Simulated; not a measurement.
# S6Mg2Os, r2SCAN: a self-consistent calculation at fixed positions

Program: an electronic-structure code (development build), plane waves with its own PAW datasets. The cell is disordered. It was generated, and needn't be a real material.

## Input

Lengths are in Å, energies in eV and positions fractional. Keys for the starting density, mixing and convergence are left out.

```yaml
crystal:
  lattice:
    - [4.520907, -0.39042, -0.831185]
    - [0.541709, 3.692757, -0.093072]
    - [-0.332552, -0.749707, 5.399243]
  atoms:
    - { symbol: S, position: [0.086788, 0.297986, 0.75808] }
    - { symbol: S, position: [0.993627, 0.244064, 0.092732] }
    - { symbol: S, position: [0.22569, 0.783662, 0.646191] }
    - { symbol: S, position: [0.249491, 0.281378, 0.442149] }
    - { symbol: S, position: [0.678276, 0.869408, 0.038802] }
    - { symbol: S, position: [0.791274, 0.797399, 0.662473] }
    - { symbol: Mg, position: [0.579339, 0.321477, 0.808024] }
    - { symbol: Mg, position: [0.734024, 0.265161, 0.400384] }
    - { symbol: Os, position: [0.288757, 0.73148, 0.203363] }
kpoints:
  mp_grid: { grid: [4, 5, 4], shift: [0.0, 0.5, 0.0] }
magnetization:
  spin_polarized: false
scf:
  occupations: { method: gaussian, width: 0.0189 }
  lower_state_search: "off"
hamiltonian:
  pseudopotentials: { kind: paw }
  xc: r2scan
basis:
  ecutwfc: 500
```

## Result

- Free energy: -20663.0633 eV per cell, -2295.8959 eV per atom (its zero depends on the PAW datasets)
- Energy extrapolated to zero smearing: -20663.0628 eV per cell
- Valence electrons: 72
- k-points at the start of the run: 42
- Spin: not polarised

Electrons near each atom are the smooth valence density's integral over a sphere (radii in Å: S 1.32, Mg 1.40, Os 1.40). The spheres may overlap, only waves up to 11 Å⁻¹ are summed, and the values aren't ionic charges.

| Atom | Electrons |
|---|---|
| S 1 | 7.03 |
| S 2 | 6.97 |
| S 3 | 6.79 |
| S 4 | 7.14 |
| S 5 | 6.40 |
| S 6 | 6.45 |
| Mg 7 | 10.94 |
| Mg 8 | 10.53 |
| Os 9 | 15.69 |

Long-wave Fourier components of the smooth valence density, as its integral over the cell times exp(-iG·r), in electrons:

| h k l | d, Å | Re | Im |
|---|---|---|---|
| 0 0 1 | 5.252 | -1.06 | -2.76 |
| 1 0 0 | 4.492 | -3.72 | -2.02 |
| 1 0 -1 | 3.857 | 6.26 | -0.58 |
| 0 1 0 | 3.678 | -2.91 | -4.85 |
| 0 1 -1 | 3.268 | -6.55 | 6.90 |
| 1 0 1 | 3.095 | -8.52 | -3.28 |
| 1 1 0 | 2.882 | 15.3 | 1.32 |
| 1 1 -1 | 2.869 | 3.75 | 6.20 |
| 1 -1 0 | 2.811 | -11.3 | 1.30 |
| 0 1 1 | 2.810 | 7.39 | 3.58 |
| 0 0 2 | 2.626 | -8.82 | 1.31 |
| 1 0 -2 | 2.520 | 13.9 | 11.9 |
| 1 -1 -1 | 2.494 | -6.00 | -7.25 |
| 1 -1 1 | 2.463 | 10.0 | 12.4 |

This state isn't known to be the ground state.
